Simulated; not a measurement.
# Tl2Cl2O8, a composed functional: a self-consistent calculation at fixed positions

Program: an electronic-structure code (development build), plane waves with its own PAW datasets. The cell is a slab in vacuum. It was generated, and needn't be a real material.

## Input

Lengths are in Å, energies in eV and positions fractional. Keys for the starting density, mixing and convergence are left out.

```yaml
crystal:
  lattice:
    - [5.508595, 0.0, 0.0]
    - [2.800922, 4.677911, 0.0]
    - [0.0, 0.0, 21.777933]
  atoms:
    - { symbol: Tl, position: [0.55039, 0.546088, 0.038891] }
    - { symbol: Tl, position: [0.859319, 0.868254, 0.247317] }
    - { symbol: Cl, position: [0.208176, 0.204183, 0.148991] }
    - { symbol: Cl, position: [0.525702, 0.519357, 0.34892] }
    - { symbol: O, position: [0.375849, 0.3573, 0.171953] }
    - { symbol: O, position: [0.680267, 0.688582, 0.379524] }
    - { symbol: O, position: [0.198774, 0.1994, 0.060312] }
    - { symbol: O, position: [0.497671, 0.55862, 0.269511] }
    - { symbol: O, position: [0.372398, 0.868957, 0.172932] }
    - { symbol: O, position: [0.667794, 0.184258, 0.377553] }
    - { symbol: O, position: [0.842293, 0.396147, 0.17318] }
    - { symbol: O, position: [0.115746, 0.692235, 0.380204] }
kpoints:
  mp_grid: { grid: [4, 4, 1], shift: [0.5, 0.5, 0.0] }
magnetization:
  spin_polarized: false
scf:
  occupations: { method: fermi_dirac, width: 0.1423 }
  lower_state_search: "off"
hamiltonian:
  pseudopotentials: { kind: paw }
  xc: { exchange: r2scan, correlation: pbesol }
basis:
  ecutwfc: 500
```

## Result

- Free energy: -29647.9375 eV per cell, -2470.6615 eV per atom (its zero depends on the PAW datasets)
- Energy extrapolated to zero smearing: -29647.8225 eV per cell
- Valence electrons: 88
- k-points at the start of the run: 8
- Spin: not polarised

Electrons near each atom are the smooth valence density's integral over a sphere (radii in Å: Tl 1.40, Cl 1.28, O 0.95). The spheres may overlap, only waves up to 11 Å⁻¹ are summed, and the values aren't ionic charges.

| Atom | Electrons |
|---|---|
| Tl 1 | 11.05 |
| Tl 2 | 11.07 |
| Cl 3 | 7.19 |
| Cl 4 | 6.92 |
| O 5 | 5.62 |
| O 6 | 5.49 |
| O 7 | 5.42 |
| O 8 | 5.49 |
| O 9 | 5.57 |
| O 10 | 5.47 |
| O 11 | 5.44 |
| O 12 | 5.24 |

Long-wave Fourier components of the smooth valence density, as its integral over the cell times exp(-iG·r), in electrons:

| h k l | d, Å | Re | Im |
|---|---|---|---|
| 0 0 1 | 21.778 | 12.7 | -63.4 |
| 0 0 2 | 10.889 | -15.9 | -5.83 |
| 0 0 3 | 7.259 | 6.35 | -11.0 |
| 0 0 4 | 5.444 | -9.59 | 0.84 |
| 1 1 0 | 4.768 | 9.35 | -4.95 |
| 1 0 0 | 4.726 | -15.6 | 4.07 |
| 0 1 0 | 4.678 | -15.0 | 4.04 |
| 1 1 1 | 4.657 | -2.10 | -20.4 |
| 1 1 -1 | 4.657 | -4.12 | -9.44 |
| 1 0 1 | 4.619 | -0.12 | -2.35 |
| 1 0 -1 | 4.619 | -8.97 | -18.7 |
| 0 1 1 | 4.574 | 1.20 | -3.20 |
| 0 1 -1 | 4.574 | -8.36 | -17.9 |
| 1 1 2 | 4.367 | -14.6 | -0.31 |

This state isn't known to be the ground state.
